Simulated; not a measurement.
# FeHo3C4, PBE: a self-consistent calculation at fixed positions

Program: an electronic-structure code (development build), plane waves with its own PAW datasets. The cell is a known structure type with other elements put in, then strained and with its atoms displaced. It was generated, and needn't be a real material.

## Input

Lengths are in Å, energies in eV and positions fractional. Keys for the starting density, mixing and convergence are left out.

```yaml
crystal:
  lattice:
    - [-0.01933, 4.722271, 0.022805]
    - [3.607656, -0.014862, -0.013335]
    - [1.818102, 2.322229, -6.619487]
  atoms:
    - { symbol: Fe, position: [0.01767, 0.448526, 0.997606], spin: 4.0 }
    - { symbol: Ho, position: [0.510923, 0.030729, 0.006556], spin: 4.0 }
    - { symbol: Ho, position: [0.832057, 0.844092, 0.409449], spin: 4.0 }
    - { symbol: Ho, position: [0.196744, 0.172654, 0.654183], spin: 4.0 }
    - { symbol: C, position: [0.462383, 0.643254, 0.775269], spin: 0.0 }
    - { symbol: C, position: [0.756147, 0.62455, 0.764945], spin: 0.0 }
    - { symbol: C, position: [0.520669, 0.361277, 0.262419], spin: 0.0 }
    - { symbol: C, position: [0.226314, 0.382612, 0.253047], spin: 0.0 }
kpoints:
  mp_grid: { grid: [4, 5, 3], shift: [0.0, 0.5, 0.0] }
magnetization:
  spin_polarized: true
scf:
  occupations: { method: fermi_dirac, width: 0.0303 }
hamiltonian:
  pseudopotentials: { kind: paw }
  xc: pbe
basis:
  ecutwfc: 420
```

## Result

- Free energy: -39442.2997 eV per cell, -4930.2875 eV per atom (its zero depends on the PAW datasets)
- Energy extrapolated to zero smearing: -39442.2866 eV per cell
- Valence electrons: 95
- k-points at the start of the run: 31
- Spin: collinear
- Total spin moment of the cell: about 11.8 μB

Electrons near each atom are the smooth valence density's integral over a sphere (radii in Å: Fe 1.40, Ho 1.40, C 1.06). The spheres may overlap, only waves up to 11 Å⁻¹ are summed, and the values aren't ionic charges. The spin moments are the program's own, from other spheres that don't overlap.

| Atom | Electrons | Spin moment, μB |
|---|---|---|
| Fe 1 | 15.66 | 1.24 |
| Ho 2 | 19.16 | 3.66 |
| Ho 3 | 18.99 | 3.63 |
| Ho 4 | 19.03 | 3.62 |
| C 5 | 4.21 | -0.02 |
| C 6 | 4.17 | -0.02 |
| C 7 | 3.98 | -0.03 |
| C 8 | 4.04 | -0.02 |

Long-wave Fourier components of the smooth valence density, as its integral over the cell times exp(-iG·r), in electrons:

| h k l | d, Å | Re | Im |
|---|---|---|---|
| 0 0 1 | 6.624 | 7.76 | 4.77 |
| 1 0 0 | 4.461 | 5.03 | -1.91 |
| 1 0 1 | 4.434 | 2.43 | -2.76 |
| 0 1 1 | 3.487 | 1.13 | -8.41 |
| 0 1 0 | 3.474 | 10.7 | -7.47 |
| 0 0 2 | 3.312 | 17.1 | 0.64 |
| 1 0 -1 | 3.241 | -24.7 | -3.68 |
| 1 0 2 | 3.210 | -20.4 | 12.2 |
| 1 -1 0 | 2.878 | 7.92 | 2.46 |
| 1 1 1 | 2.855 | 6.81 | -7.53 |
| 0 1 2 | 2.804 | -11.8 | 1.03 |
| 0 1 -1 | 2.784 | -15.9 | -8.43 |
| 1 -1 -1 | 2.651 | -40.4 | -0.39 |
| 1 -1 1 | 2.628 | -37.1 | 7.18 |

This state isn't known to be the ground state. An open f shell has many self-consistent states, and a run often ends in a higher one.
